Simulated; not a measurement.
# Li2B2O4Cl, PBE: a self-consistent calculation at fixed positions

Program: an electronic-structure code (development build), plane waves with its own PAW datasets. The cell is a crystal's, with a point defect. It was generated, and needn't be a real material.

## Input

Lengths are in Å, energies in eV and positions fractional. Keys for the starting density, mixing and convergence are left out.

```yaml
crystal:
  lattice:
    - [-0.040415, 4.73224, 0.112899]
    - [4.697362, -0.040415, -0.08437]
    - [2.393933, 2.258318, -3.613466]
  atoms:
    - { symbol: Li, position: [0.499097, 0.485541, 0.004678] }
    - { symbol: Li, position: [0.232687, 0.742621, 0.501533] }
    - { symbol: B, position: [0.996248, 0.000111, 0.004992] }
    - { symbol: B, position: [0.752574, 0.246055, 0.504632] }
    - { symbol: O, position: [0.36815, 0.279867, 0.749146] }
    - { symbol: O, position: [0.732114, 0.131155, 0.23599] }
    - { symbol: O, position: [0.869488, 0.966884, 0.755101] }
    - { symbol: O, position: [0.032813, 0.620575, 0.260608] }
    - { symbol: Cl, position: [0.135988, 0.263929, 0.564484] }
kpoints:
  mp_grid: { grid: [5, 5, 5], shift: [0.5, 0.5, 0.5] }
magnetization:
  spin_polarized: false
scf:
  occupations: { method: fermi_dirac }
  lower_state_search: "off"
hamiltonian:
  pseudopotentials: { kind: paw }
  xc: pbe
basis:
  ecutwfc: 420
```

## Result

- Free energy: -4057.2254 eV per cell, -450.8028 eV per atom (its zero depends on the PAW datasets)
- Energy extrapolated to zero smearing: -4057.1898 eV per cell
- Valence electrons: 43
- k-points at the start of the run: 63
- Spin: not polarised

Electrons near each atom are the smooth valence density's integral over a sphere (radii in Å: Li 1.40, B 1.15, O 0.95, Cl 1.28). The spheres may overlap, only waves up to 11 Å⁻¹ are summed, and the values aren't ionic charges.

| Atom | Electrons |
|---|---|
| Li 1 | 3.19 |
| Li 2 | 3.17 |
| B 3 | 4.09 |
| B 4 | 3.42 |
| O 5 | 5.85 |
| O 6 | 5.70 |
| O 7 | 6.27 |
| O 8 | 5.82 |
| Cl 9 | 9.01 |

Long-wave Fourier components of the smooth valence density, as its integral over the cell times exp(-iG·r), in electrons:

| h k l | d, Å | Re | Im |
|---|---|---|---|
| 1 0 0 | 4.048 | 7.30 | -0.01 |
| 0 1 1 | 4.005 | 6.35 | 7.14 |
| 0 1 0 | 3.878 | 2.77 | -8.52 |
| 1 0 1 | 3.876 | 1.71 | 1.16 |
| 0 0 1 | 3.623 | -3.63 | 1.56 |
| 1 -1 0 | 3.358 | 2.86 | 3.18 |
| 1 1 1 | 3.305 | 4.23 | 0.03 |
| 1 -1 -1 | 2.539 | 4.10 | -15.1 |
| 1 1 0 | 2.452 | 2.70 | 11.4 |
| 1 1 2 | 2.432 | 2.36 | -12.0 |
| 1 -1 1 | 2.393 | 2.64 | 11.7 |
| 2 0 1 | 2.364 | -4.14 | 2.05 |
| 0 2 1 | 2.347 | -3.57 | -0.78 |
| 1 0 -1 | 2.193 | -5.61 | 5.06 |

This state isn't known to be the ground state.
